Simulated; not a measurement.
# Si3Mg3La3, RPBE: a self-consistent calculation at fixed positions

Program: an electronic-structure code (development build), plane waves with its own PAW datasets. The cell is a known structure type with other elements put in, at an estimated volume, with no exact symmetry. It was generated, and needn't be a real material.

## Input

Lengths are in Å, energies in eV and positions fractional. Keys for the starting density, mixing and convergence are left out.

```yaml
crystal:
  lattice:
    - [3.69421141, 6.34898144, -0.01469769]
    - [-3.68083985, 6.34126222, 0.0439367]
    - [-0.03552385, 0.01022714, 4.45613878]
  atoms:
    - { symbol: Si, position: [0.663106, 0.653517, 0.482506] }
    - { symbol: Si, position: [0.348855, 0.317662, 0.533227] }
    - { symbol: Mg, position: [0.758512, 0.246958, 0.491355] }
    - { symbol: Mg, position: [0.248891, 0.991448, 0.49437] }
    - { symbol: Mg, position: [0.001524, 0.749375, 0.497688] }
    - { symbol: Si, position: [0.997141, 0.003105, 0.995344] }
    - { symbol: La, position: [0.421535, 0.581612, 0.016961] }
    - { symbol: La, position: [0.578669, 0.995982, 0.003802] }
    - { symbol: La, position: [0.993605, 0.447557, 0.995501] }
kpoints:
  mp_grid: { grid: [3, 3, 4], shift: [0.5, 0.0, 0.5] }
magnetization:
  spin_polarized: false
scf:
  occupations: { method: fermi_dirac }
  lower_state_search: "off"
hamiltonian:
  pseudopotentials: { kind: paw }
  xc: rpbe
basis:
  ecutwfc: 420
```

## Result

- Free energy: -26479.6295 eV per cell, -2942.1811 eV per atom (its zero depends on the PAW datasets)
- Energy extrapolated to zero smearing: -26479.5028 eV per cell
- Valence electrons: 75
- k-points at the start of the run: 18
- Spin: not polarised

Electrons near each atom are the smooth valence density's integral over a sphere (radii in Å: Si 1.40, Mg 1.40, La 1.40). The spheres may overlap, only waves up to 11 Å⁻¹ are summed, and the values aren't ionic charges.

| Atom | Electrons |
|---|---|
| Si 1 | 3.35 |
| Si 2 | 3.29 |
| Mg 3 | 9.02 |
| Mg 4 | 9.00 |
| Mg 5 | 9.01 |
| Si 6 | 3.19 |
| La 7 | 8.30 |
| La 8 | 8.29 |
| La 9 | 8.29 |

Long-wave Fourier components of the smooth valence density, as its integral over the cell times exp(-iG·r), in electrons:

| h k l | d, Å | Re | Im |
|---|---|---|---|
| 1 0 0 | 6.382 | 2.65 | 0.44 |
| 0 1 0 | 6.370 | 2.15 | 1.79 |
| 1 1 0 | 6.345 | 2.83 | 0.16 |
| 0 0 1 | 4.456 | -7.18 | -1.25 |
| 1 -1 0 | 3.687 | -9.73 | -6.37 |
| 0 1 1 | 3.679 | -8.15 | 0.67 |
| 1 0 -1 | 3.673 | -9.00 | -0.32 |
| 2 1 0 | 3.673 | -8.14 | 5.80 |
| 1 2 0 | 3.666 | -6.89 | -6.21 |
| 1 1 1 | 3.654 | -9.91 | -0.35 |
| 1 1 -1 | 3.639 | -8.72 | 1.83 |
| 1 0 1 | 3.634 | -8.16 | 0.83 |
| 0 1 -1 | 3.624 | -9.24 | 0.72 |
| 2 0 0 | 3.191 | 2.20 | 1.01 |

This state isn't known to be the ground state.
